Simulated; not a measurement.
# Ca2Pt2O6, a composed functional: a self-consistent calculation at fixed positions

Program: an electronic-structure code (development build), plane waves with its own PAW datasets. The cell is strained, with displaced atoms. It was generated, and needn't be a real material.

## Input

Lengths are in Å, energies in eV and positions fractional. Keys for the starting density, mixing and convergence are left out.

```yaml
crystal:
  lattice:
    - [3.247232, -0.031734, -0.040404]
    - [1.673967, -5.202298, 0.04528]
    - [0.095005, 0.097044, -7.47452]
  atoms:
    - { symbol: Ca, position: [0.256841, 0.547674, 0.757112] }
    - { symbol: Ca, position: [0.711608, 0.54527, 0.227015] }
    - { symbol: Pt, position: [0.010547, 0.040593, 0.985775] }
    - { symbol: Pt, position: [0.982176, 0.0007, 0.503404] }
    - { symbol: O, position: [0.930877, 0.104792, 0.739707] }
    - { symbol: O, position: [0.084362, 0.860965, 0.218145] }
    - { symbol: O, position: [0.634155, 0.776995, 0.935535] }
    - { symbol: O, position: [0.451829, 0.233056, 0.410727] }
    - { symbol: O, position: [0.350547, 0.293905, 0.020312] }
    - { symbol: O, position: [0.5645, 0.731787, 0.548383] }
kpoints:
  mp_grid: { grid: [4, 2, 2], shift: [0, 0, 0] }
magnetization:
  spin_polarized: false
scf:
  occupations: { method: fermi_dirac }
hamiltonian:
  pseudopotentials: { kind: paw }
  xc:
    exchange: pbe
    correlation: pbe
    exx: [{ coeff: 0.386, omega: 0.811 }, { coeff: 0.106 }]
basis:
  ecutwfc: 420
```

## Result

The hybrid ran on the mesh above. Its free energy and density were then corrected to a 6×4×3 mesh, by adding the change that a PBE run showed between the two meshes.

- Free energy: -32085.0338 eV per cell, -3208.5034 eV per atom (its zero depends on the PAW datasets)
- Valence electrons: 92
- k-points at the start of the run: 12
- Spin: not polarised

Electrons near each atom are the smooth valence density's integral over a sphere (radii in Å: Ca 1.40, Pt 1.40, O 0.95). The spheres may overlap, only waves up to 11 Å⁻¹ are summed, and the values aren't ionic charges.

| Atom | Electrons |
|---|---|
| Ca 1 | 8.51 |
| Ca 2 | 8.50 |
| Pt 3 | 17.31 |
| Pt 4 | 17.30 |
| O 5 | 5.91 |
| O 6 | 5.71 |
| O 7 | 5.65 |
| O 8 | 5.61 |
| O 9 | 5.66 |
| O 10 | 5.65 |

Long-wave Fourier components of the smooth valence density, as the integral over the cell of the density times exp(-iG·r), in electrons:

| h k l | d, Å | Re | Im |
|---|---|---|---|
| 0 0 1 | 7.471 | 2.97 | 2.14 |
| 0 1 0 | 5.184 | 21.5 | 1.74 |
| 0 1 -1 | 4.312 | -2.30 | -5.09 |
| 0 1 1 | 4.208 | -1.47 | -0.43 |
| 0 0 2 | 3.735 | 16.9 | 1.75 |
| 1 1 0 | 3.115 | 21.9 | -1.10 |
| 1 0 0 | 3.080 | 13.7 | 0.12 |
| 0 1 -2 | 3.069 | 20.4 | -8.27 |
| 0 1 2 | 2.994 | 27.9 | -3.26 |
| 1 1 1 | 2.893 | -6.45 | 0.19 |
| 1 0 1 | 2.880 | 6.13 | -0.27 |
| 1 1 -1 | 2.859 | -0.33 | -5.36 |
| 1 0 -1 | 2.816 | -1.16 | -5.45 |
| 0 2 0 | 2.592 | 10.5 | -8.27 |

This state isn't known to be the ground state.
